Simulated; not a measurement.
# ReO6YSr2, a composed functional: a self-consistent calculation at fixed positions

Program: an electronic-structure code (development build), plane waves with its own PAW datasets. The cell is strained, with displaced atoms. It was generated, and needn't be a real material.

## Input

Lengths are in Å, energies in eV and positions fractional. Keys for the starting density, mixing and convergence are left out.

```yaml
crystal:
  lattice:
    - [0.030696, 4.099773, 4.069118]
    - [4.117408, 0.083246, 4.016568]
    - [4.355156, 4.28497, -0.154502]
  atoms:
    - { symbol: Re, position: [0.966703, 0.991253, 0.006082] }
    - { symbol: O, position: [0.766053, 0.223967, 0.249941] }
    - { symbol: O, position: [0.233762, 0.701728, 0.293576] }
    - { symbol: O, position: [0.234874, 0.755617, 0.754314] }
    - { symbol: O, position: [0.726607, 0.282712, 0.760303] }
    - { symbol: O, position: [0.244125, 0.253928, 0.726188] }
    - { symbol: O, position: [0.799334, 0.712148, 0.243465] }
    - { symbol: "Y", position: [0.515077, 0.521494, 0.491371] }
    - { symbol: Sr, position: [0.290154, 0.215205, 0.264371] }
    - { symbol: Sr, position: [0.754323, 0.756701, 0.754864] }
kpoints:
  mp_grid: { grid: [4, 4, 4], shift: [0.0, 0.5, 0.0] }
magnetization:
  spin_polarized: false
scf:
  occupations: { method: cold, width: 0.0196 }
  lower_state_search: "off"
hamiltonian:
  pseudopotentials: { kind: paw }
  xc: { exchange: { rpw86: 0.72, b88: 0.28 }, correlation: vwn5 }
basis:
  ecutwfc: 420
```

## Result

- Free energy: -25669.8812 eV per cell, -2566.9881 eV per atom (its zero depends on the PAW datasets)
- Energy extrapolated to zero smearing: -25669.8813 eV per cell
- Valence electrons: 82
- k-points at the start of the run: 32
- Spin: not polarised

Electrons near each atom are the smooth valence density's integral over a sphere (radii in Å: Re 1.40, O 0.95, Y 1.40, Sr 1.40). The spheres may overlap, only waves up to 11 Å⁻¹ are summed, and the values aren't ionic charges.

| Atom | Electrons |
|---|---|
| Re 1 | 13.81 |
| O 2 | 5.70 |
| O 3 | 5.70 |
| O 4 | 5.73 |
| O 5 | 5.77 |
| O 6 | 5.66 |
| O 7 | 5.87 |
| Y 8 | 9.74 |
| Sr 9 | 7.99 |
| Sr 10 | 7.97 |

Long-wave Fourier components of the smooth valence density, as its integral over the cell times exp(-iG·r), in electrons:

| h k l | d, Å | Re | Im |
|---|---|---|---|
| 0 0 1 | 5.028 | 1.47 | -0.66 |
| 1 1 1 | 4.786 | 6.09 | 3.77 |
| 1 0 0 | 4.741 | 4.39 | 2.79 |
| 0 1 0 | 4.664 | 2.12 | 1.53 |
| 0 1 1 | 4.211 | 15.5 | -0.44 |
| 1 0 1 | 4.144 | 15.6 | 3.88 |
| 1 1 0 | 4.115 | 14.7 | 4.51 |
| 1 1 2 | 3.051 | 13.4 | 1.91 |
| 1 0 -1 | 3.017 | 13.2 | 5.10 |
| 0 1 -1 | 2.953 | 13.8 | -0.18 |
| 2 1 1 | 2.888 | 11.8 | -0.47 |
| 1 2 1 | 2.874 | 11.8 | -1.75 |
| 1 -1 0 | 2.864 | 11.9 | -2.68 |
| 0 1 2 | 2.618 | 1.29 | -0.17 |

This state isn't known to be the ground state.
